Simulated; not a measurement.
# Ge2N8Co4, a composed functional: a self-consistent calculation at fixed positions

Program: an electronic-structure code (development build), plane waves with its own PAW datasets. The cell is a known structure type with other elements put in, at an estimated volume. It was generated, and needn't be a real material.

## Input

Lengths are in Å, energies in eV and positions fractional. Keys for the starting density, mixing and convergence are left out.

```yaml
crystal:
  lattice:
    - [0.0, 4.25587, 4.25587]
    - [4.25587, 0.0, 4.25587]
    - [4.25587, 4.25587, 0.0]
  atoms:
    - { symbol: Ge, position: [0.0, 0.0, 0.0] }
    - { symbol: Ge, position: [0.25, 0.25, 0.25] }
    - { symbol: "N", position: [0.375, 0.375, 0.375] }
    - { symbol: "N", position: [0.375, 0.875, 0.875] }
    - { symbol: "N", position: [0.375, 0.375, 0.875] }
    - { symbol: "N", position: [0.875, 0.375, 0.875] }
    - { symbol: "N", position: [0.875, 0.375, 0.375] }
    - { symbol: "N", position: [0.875, 0.875, 0.875] }
    - { symbol: "N", position: [0.375, 0.875, 0.375] }
    - { symbol: "N", position: [0.875, 0.875, 0.375] }
    - { symbol: Co, position: [0.625, 0.625, 0.625] }
    - { symbol: Co, position: [0.125, 0.625, 0.625] }
    - { symbol: Co, position: [0.625, 0.625, 0.125] }
    - { symbol: Co, position: [0.625, 0.125, 0.625] }
kpoints:
  mp_grid: { grid: [4, 4, 4], shift: [0.0, 0.0, 0.0] }
magnetization:
  spin_polarized: false
scf:
  occupations: { method: fermi_dirac, width: 0.0664 }
  lower_state_search: "off"
hamiltonian:
  pseudopotentials: { kind: paw }
  xc: { exchange: pbe, correlation: lyp }
basis:
  ecutwfc: 420
```

## Result

- Free energy: -32163.8774 eV per cell, -2297.4198 eV per atom (its zero depends on the PAW datasets)
- Energy extrapolated to zero smearing: -32163.7785 eV per cell
- Valence electrons: 136
- k-points at the start of the run: 8
- Spin: not polarised

Electrons near each atom are the smooth valence density's integral over a sphere (radii in Å: Ge 1.40, N 1.02, Co 1.39). The spheres may overlap, only waves up to 11 Å⁻¹ are summed, and the values aren't ionic charges.

| Atom | Electrons |
|---|---|
| Ge 1 | 14.26 |
| Ge 2 | 14.26 |
| N 3 | 4.77 |
| N 4 | 4.77 |
| N 5 | 4.77 |
| N 6 | 4.77 |
| N 7 | 4.77 |
| N 8 | 4.77 |
| N 9 | 4.77 |
| N 10 | 4.77 |
| Co 11 | 16.64 |
| Co 12 | 16.64 |
| Co 13 | 16.64 |
| Co 14 | 16.64 |

Long-wave Fourier components of the smooth valence density, as its integral over the cell times exp(-iG·r), in electrons:

| h k l | d, Å | Re | Im |
|---|---|---|---|
| 0 0 1 | 4.914 | -9.35 | 9.35 |
| 0 1 0 | 4.914 | -9.35 | 9.35 |
| 1 0 0 | 4.914 | -9.35 | 9.35 |
| 1 1 1 | 4.914 | -9.35 | -9.35 |
| 0 1 -1 | 3.009 | 19.0 | 0.00 |
| 1 0 -1 | 3.009 | 19.0 | 0.00 |
| 1 1 2 | 3.009 | 19.0 | 0.00 |
| 1 2 1 | 3.009 | 19.0 | 0.00 |
| 1 -1 0 | 3.009 | 19.0 | 0.00 |
| 2 1 1 | 3.009 | 19.0 | 0.00 |
| 0 1 2 | 2.566 | 25.0 | 25.0 |
| 0 2 1 | 2.566 | 25.0 | 25.0 |
| 1 0 2 | 2.566 | 25.0 | 25.0 |
| 1 1 -1 | 2.566 | 25.0 | -25.0 |

This state isn't known to be the ground state.
